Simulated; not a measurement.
# YbGe2Al2, PBE: a self-consistent calculation at fixed positions

Program: an electronic-structure code (development build), plane waves with its own PAW datasets. The cell is strained, with displaced atoms. It was generated, and needn't be a real material.

## Input

Lengths are in Å, energies in eV and positions fractional. Keys for the starting density, mixing and convergence are left out.

```yaml
crystal:
  lattice:
    - [1.996043, 3.48187, -0.040502]
    - [-2.168474, 3.581422, 0.074812]
    - [-0.195059, 0.033508, 7.215301]
  atoms:
    - { symbol: Yb, position: [0.960799, 0.047444, 0.991975] }
    - { symbol: Ge, position: [0.312892, 0.296981, 0.239019] }
    - { symbol: Ge, position: [0.695641, 0.661943, 0.7393] }
    - { symbol: Al, position: [0.288941, 0.388174, 0.625218] }
    - { symbol: Al, position: [0.683408, 0.665861, 0.351672] }
kpoints:
  mp_grid: { grid: [5, 5, 3], shift: [0.5, 0.5, 0.0] }
magnetization:
  spin_polarized: false
scf:
  occupations: { method: fermi_dirac }
  lower_state_search: "off"
hamiltonian:
  pseudopotentials: { kind: paw }
  xc: pbe
basis:
  ecutwfc: 420
```

## Result

- Free energy: -23461.2634 eV per cell, -4692.2527 eV per atom (its zero depends on the PAW datasets)
- Energy extrapolated to zero smearing: -23461.2186 eV per cell
- Valence electrons: 58
- k-points at the start of the run: 38
- Spin: not polarised

Electrons near each atom are the smooth valence density's integral over a sphere (radii in Å: Yb 1.40, Ge 1.40, Al 1.40). The spheres may overlap, only waves up to 11 Å⁻¹ are summed, and the values aren't ionic charges.

| Atom | Electrons |
|---|---|
| Yb 1 | 22.06 |
| Ge 2 | 13.21 |
| Ge 3 | 13.22 |
| Al 4 | 2.15 |
| Al 5 | 2.11 |

Long-wave Fourier components of the smooth valence density, as its integral over the cell times exp(-iG·r), in electrons:

| h k l | d, Å | Re | Im |
|---|---|---|---|
| 0 0 1 | 7.207 | 19.1 | 0.90 |
| 0 1 0 | 3.659 | 7.39 | -6.33 |
| 0 0 2 | 3.603 | -3.56 | -1.15 |
| 1 1 0 | 3.529 | 2.18 | -2.39 |
| 1 0 0 | 3.509 | 9.22 | 4.54 |
| 0 1 1 | 3.333 | -0.15 | -8.13 |
| 1 0 -1 | 3.208 | 34.8 | 1.52 |
| 0 1 -1 | 3.196 | 34.1 | -4.65 |
| 1 1 1 | 3.179 | 30.7 | 2.40 |
| 1 1 -1 | 3.160 | 3.74 | -2.39 |
| 1 0 1 | 3.103 | -1.49 | 4.31 |
| 0 1 2 | 2.636 | 21.7 | -1.00 |
| 1 0 -2 | 2.568 | 21.3 | 1.11 |
| 1 1 2 | 2.531 | 26.9 | 3.64 |

This state isn't known to be the ground state.
